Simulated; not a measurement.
# Si6Co6Mg, r2SCAN: a self-consistent calculation at fixed positions

Program: an electronic-structure code (development build), plane waves with its own PAW datasets. The cell is a known structure type with other elements put in, then strained and with its atoms displaced. It was generated, and needn't be a real material.

## Input

Lengths are in Å, energies in eV and positions fractional. Keys for the starting density, mixing and convergence are left out.

```yaml
crystal:
  lattice:
    - [4.906699, 0.071025, 0.080464]
    - [-2.391841, 4.275191, -0.098364]
    - [0.122889, -0.102518, 7.370776]
  atoms:
    - { symbol: Si, position: [0.325559, 0.658169, 0.007006] }
    - { symbol: Si, position: [0.675484, 0.366756, 0.018166] }
    - { symbol: Co, position: [0.009667, 0.511765, 0.233578] }
    - { symbol: Co, position: [0.474717, 0.995979, 0.263745] }
    - { symbol: Co, position: [0.526989, 0.522694, 0.250963] }
    - { symbol: Co, position: [0.504168, 0.028337, 0.753045] }
    - { symbol: Co, position: [0.988595, 0.458074, 0.747418] }
    - { symbol: Co, position: [0.518432, 0.480349, 0.7454] }
    - { symbol: Si, position: [0.011139, 0.988076, 0.328519] }
    - { symbol: Si, position: [0.003095, 0.984798, 0.642541] }
    - { symbol: Mg, position: [0.97853, 0.978899, 0.988667] }
    - { symbol: Si, position: [0.318288, 0.658379, 0.504207] }
    - { symbol: Si, position: [0.687969, 0.336713, 0.486222] }
kpoints:
  mp_grid: { grid: [4, 4, 3], shift: [0.0, 0.5, 0.5] }
magnetization:
  spin_polarized: false
scf:
  occupations: { method: gaussian, width: 0.0118 }
  lower_state_search: "off"
hamiltonian:
  pseudopotentials: { kind: paw }
  xc: r2scan
basis:
  ecutwfc: 500
```

## Result

- Free energy: -36552.8350 eV per cell, -2811.7565 eV per atom (its zero depends on the PAW datasets)
- Energy extrapolated to zero smearing: -36552.8349 eV per cell
- Valence electrons: 136
- k-points at the start of the run: 24
- Spin: not polarised

Electrons near each atom are the smooth valence density's integral over a sphere (radii in Å: Si 1.40, Co 1.39, Mg 1.40). The spheres may overlap, only waves up to 11 Å⁻¹ are summed, and the values aren't ionic charges.

| Atom | Electrons |
|---|---|
| Si 1 | 3.93 |
| Si 2 | 4.16 |
| Co 3 | 17.65 |
| Co 4 | 17.49 |
| Co 5 | 17.60 |
| Co 6 | 17.29 |
| Co 7 | 17.37 |
| Co 8 | 17.41 |
| Si 9 | 3.69 |
| Si 10 | 3.56 |
| Mg 11 | 9.14 |
| Si 12 | 3.73 |
| Si 13 | 3.93 |

Long-wave Fourier components of the smooth valence density, as its integral over the cell times exp(-iG·r), in electrons:

| h k l | d, Å | Re | Im |
|---|---|---|---|
| 0 0 1 | 7.366 | 5.38 | -0.23 |
| 1 0 0 | 4.316 | -20.1 | 3.35 |
| 0 1 0 | 4.308 | -21.2 | -3.05 |
| 1 -1 0 | 4.208 | -20.7 | -6.01 |
| 0 1 -1 | 3.765 | -7.18 | 0.41 |
| 1 0 1 | 3.750 | 4.62 | 1.45 |
| 1 -1 1 | 3.723 | 5.45 | 0.60 |
| 1 0 -1 | 3.699 | 11.7 | 0.84 |
| 0 0 2 | 3.683 | -69.6 | -0.50 |
| 0 1 1 | 3.674 | 14.6 | 1.97 |
| 1 -1 -1 | 3.589 | 5.54 | -0.11 |
| 0 1 -2 | 2.839 | 28.1 | -2.25 |
| 1 -1 2 | 2.832 | 28.7 | 5.42 |
| 1 0 2 | 2.823 | 28.9 | -5.08 |

This state isn't known to be the ground state.
